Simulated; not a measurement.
# Rh5Dy, r2SCAN +U: a self-consistent calculation at fixed positions

Program: an electronic-structure code (development build), plane waves with its own PAW datasets. The cell matches entry 1524405 of the Crystallography Open Database, at 0.962 times its volume per atom.

## Input

Lengths are in Å, energies in eV and positions fractional. Keys for the starting density, mixing and convergence are left out.

```yaml
crystal:
  lattice:
    - [5.07851572, 0.0, 0.0]
    - [-2.53925786, 4.39811901, 0.0]
    - [0.0, 0.0, 4.23933641]
  atoms:
    - { symbol: Rh, position: [0.3333, 0.6667, 0.0], spin: 1.0 }
    - { symbol: Rh, position: [0.6666, 0.3333, 0.0], spin: 1.0 }
    - { symbol: Dy, position: [0.0, 0.0, 0.0], spin: 5.0 }
    - { symbol: Rh, position: [0.5, 0.0, 0.5], spin: 1.0 }
    - { symbol: Rh, position: [0.5, 0.5, 0.5], spin: 1.0 }
    - { symbol: Rh, position: [0.0, 0.5, 0.5], spin: 1.0 }
kpoints:
  mp_grid: { grid: [4, 4, 4], shift: [0.0, 0.0, 0.0] }
magnetization:
  spin_polarized: true
scf:
  occupations: { method: fermi_dirac, width: 0.0793 }
hamiltonian:
  pseudopotentials: { kind: paw }
  xc: r2scan
  hubbard:
    projectors: all-electron-ortho-atomic
    sites:
      - { species: Dy, l: f, u_eff: 5.37 }
      - { species: Rh, l: d, u_eff: 3.18 }
basis:
  ecutwfc: 500
```

## Result

- Free energy: -42685.2006 eV per cell, -7114.2001 eV per atom (its zero depends on the PAW datasets)
- Energy extrapolated to zero smearing: -42685.1559 eV per cell
- Valence electrons: 105
- k-points at the start of the run: 36 (the crystal's symmetry wasn't imposed)
- Spin: collinear
- Total spin moment of the cell: about 5.0 μB

Electrons near each atom are the smooth valence density's integral over a sphere (radii in Å: Rh 1.40, Dy 1.40). The spheres may overlap, only waves up to 11 Å⁻¹ are summed, and the values aren't ionic charges. The spin moments are the program's own, from other spheres that don't overlap.

| Atom | Electrons | Spin moment, μB |
|---|---|---|
| Rh 1 | 16.64 | -0.03 |
| Rh 2 | 16.64 | -0.03 |
| Dy 3 | 17.66 | 5.05 |
| Rh 4 | 16.68 | -0.03 |
| Rh 5 | 16.68 | -0.03 |
| Rh 6 | 16.68 | -0.04 |

Long-wave Fourier components of the smooth valence density, as its integral over the cell times exp(-iG·r), in electrons:

| h k l | d, Å | Re | Im |
|---|---|---|---|
| 1 0 0 | 4.398 | -11.7 | 0.00 |
| 1 -1 0 | 4.398 | -11.7 | 0.00 |
| 0 1 0 | 4.398 | -11.7 | 0.00 |
| 0 0 1 | 4.239 | 2.02 | 0.00 |
| 1 0 1 | 3.052 | 12.5 | 0.00 |
| 1 0 -1 | 3.052 | 12.5 | 0.00 |
| 1 -1 1 | 3.052 | 12.5 | 0.00 |
| 1 -1 -1 | 3.052 | 12.5 | 0.00 |
| 0 1 1 | 3.052 | 12.5 | 0.00 |
| 0 1 -1 | 3.052 | 12.5 | 0.00 |
| 2 -1 0 | 2.539 | 19.8 | 0.01 |
| 1 1 0 | 2.539 | 19.8 | 0.01 |
| 1 -2 0 | 2.539 | 19.8 | 0.01 |
| 2 0 0 | 2.199 | 24.8 | 0.00 |

This state isn't known to be the ground state. An open f shell has many self-consistent states, and a run often ends in a higher one.
